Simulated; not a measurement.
# Mo2S4, a composed functional: a self-consistent calculation at fixed positions

Program: an electronic-structure code (development build), plane waves with its own PAW datasets. The cell is disordered. It was generated, and needn't be a real material.

## Input

Lengths are in Å, energies in eV and positions fractional. Keys for the starting density, mixing and convergence are left out.

```yaml
crystal:
  lattice:
    - [4.651755, -0.341245, -0.693761]
    - [-0.709254, 5.440604, 0.941531]
    - [-0.314037, 0.238673, 4.905697]
  atoms:
    - { symbol: Mo, position: [0.016239, 0.290285, 0.096028] }
    - { symbol: Mo, position: [0.512295, 0.891545, 0.862164] }
    - { symbol: S, position: [0.824341, 0.847148, 0.451117] }
    - { symbol: S, position: [0.344079, 0.564689, 0.489919] }
    - { symbol: S, position: [0.018431, 0.795653, 0.9859] }
    - { symbol: S, position: [0.743951, 0.331812, 0.532572] }
kpoints:
  mp_grid: { grid: [4, 4, 4], shift: [0.5, 0.0, 0.0] }
magnetization:
  spin_polarized: false
scf:
  occupations: { method: fermi_dirac }
  lower_state_search: "off"
hamiltonian:
  pseudopotentials: { kind: paw }
  xc: { exchange: slater, correlation: pbe }
basis:
  ecutwfc: 420
```

## Result

- Free energy: -12999.2121 eV per cell, -2166.5354 eV per atom (its zero depends on the PAW datasets)
- Energy extrapolated to zero smearing: -12999.0971 eV per cell
- Valence electrons: 52
- k-points at the start of the run: 32
- Spin: not polarised

Electrons near each atom are the smooth valence density's integral over a sphere (radii in Å: Mo 1.40, S 1.32). The spheres may overlap, only waves up to 11 Å⁻¹ are summed, and the values aren't ionic charges.

| Atom | Electrons |
|---|---|
| Mo 1 | 12.12 |
| Mo 2 | 12.31 |
| S 3 | 5.09 |
| S 4 | 5.08 |
| S 5 | 5.31 |
| S 6 | 5.05 |

Long-wave Fourier components of the smooth valence density, as its integral over the cell times exp(-iG·r), in electrons:

| h k l | d, Å | Re | Im |
|---|---|---|---|
| 0 1 0 | 5.334 | 3.45 | 2.07 |
| 0 0 1 | 4.725 | 7.57 | 1.78 |
| 1 0 0 | 4.530 | 3.40 | 3.66 |
| 0 1 1 | 3.916 | -1.60 | 4.86 |
| 1 -1 0 | 3.813 | -6.56 | 14.3 |
| 1 0 -1 | 3.593 | 6.22 | 8.08 |
| 1 -1 -1 | 3.476 | -6.82 | 11.5 |
| 0 1 -1 | 3.250 | 13.0 | -6.83 |
| 1 1 0 | 3.179 | -4.84 | -6.84 |
| 1 0 1 | 3.021 | 3.37 | -13.1 |
| 0 2 0 | 2.667 | -6.41 | 12.9 |
| 1 1 -1 | 2.650 | -6.93 | -5.25 |
| 1 -1 1 | 2.632 | -3.33 | 1.31 |
| 1 1 1 | 2.625 | -6.95 | -9.63 |

This state isn't known to be the ground state.
